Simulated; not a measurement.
# Cr2Ce2S4O2, a composed functional: a self-consistent calculation at fixed positions

Program: an electronic-structure code (development build), plane waves with its own PAW datasets. The cell is a slab in vacuum. It was generated, and needn't be a real material.

## Input

Lengths are in Å, energies in eV and positions fractional. Keys for the starting density, mixing and convergence are left out.

```yaml
crystal:
  lattice:
    - [3.719504, 0.0, 0.0]
    - [0.08482, 7.849232, 0.0]
    - [0.0, 0.0, 22.17938412]
  atoms:
    - { symbol: Cr, position: [0.429036, 0.507025, 0.41501798] }
    - { symbol: Cr, position: [0.907695, 0.978363, 0.40717646] }
    - { symbol: Ce, position: [0.378671, 0.811366, 0.52625669] }
    - { symbol: Ce, position: [0.920352, 0.248191, 0.55309972] }
    - { symbol: S, position: [0.451444, 0.815032, 0.38323878] }
    - { symbol: S, position: [0.459257, 0.224851, 0.42451725] }
    - { symbol: O, position: [0.89055, 0.987472, 0.51189838] }
    - { symbol: O, position: [0.397395, 0.137108, 0.58550494] }
    - { symbol: S, position: [0.913458, 0.577765, 0.48201503] }
    - { symbol: S, position: [0.480103, 0.492408, 0.61676123] }
kpoints:
  mp_grid: { grid: [5, 3, 1], shift: [0.0, 0.0, 0.0] }
magnetization:
  spin_polarized: false
scf:
  occupations: { method: fermi_dirac, width: 0.1303 }
  lower_state_search: "off"
hamiltonian:
  pseudopotentials: { kind: paw }
  xc: { exchange: slater, correlation: pbe }
efield:
  axis: 3
  dipole_correction: true
  amplitude: 0.26
basis:
  ecutwfc: 420
```

## Result

- Free energy: -23768.4964 eV per cell, -2376.8496 eV per atom (its zero depends on the PAW datasets)
- Energy extrapolated to zero smearing: -23768.0068 eV per cell
- Valence electrons: 88
- k-points at the start of the run: 8
- Spin: not polarised

Electrons near each atom are the smooth valence density's integral over a sphere (radii in Å: Cr 1.40, Ce 1.40, S 1.32, O 0.95). The spheres may overlap, only waves up to 11 Å⁻¹ are summed, and the values aren't ionic charges.

| Atom | Electrons |
|---|---|
| Cr 1 | 13.23 |
| Cr 2 | 13.17 |
| Ce 3 | 9.31 |
| Ce 4 | 9.46 |
| S 5 | 5.32 |
| S 6 | 5.22 |
| O 7 | 5.60 |
| O 8 | 5.58 |
| S 9 | 5.32 |
| S 10 | 5.00 |

Long-wave Fourier components of the smooth valence density, as its integral over the cell times exp(-iG·r), in electrons:

| h k l | d, Å | Re | Im |
|---|---|---|---|
| 0 0 1 | 22.179 | -77.1 | -8.80 |
| 0 0 2 | 11.090 | 49.4 | 13.7 |
| 0 1 0 | 7.849 | 6.13 | -0.51 |
| 0 1 1 | 7.399 | 0.58 | -1.88 |
| 0 1 -1 | 7.399 | -12.5 | 2.84 |
| 0 0 3 | 7.393 | -16.4 | -12.5 |
| 0 1 2 | 6.407 | -4.78 | 1.92 |
| 0 1 -2 | 6.407 | 15.6 | -1.92 |
| 0 0 4 | 5.545 | -10.1 | 5.66 |
| 0 1 3 | 5.382 | 5.36 | 0.34 |
| 0 1 -3 | 5.382 | -13.8 | -3.63 |
| 0 1 4 | 4.529 | -3.06 | -2.85 |
| 0 1 -4 | 4.529 | 8.48 | 12.1 |
| 0 0 5 | 4.436 | 23.2 | 4.16 |

This state isn't known to be the ground state.
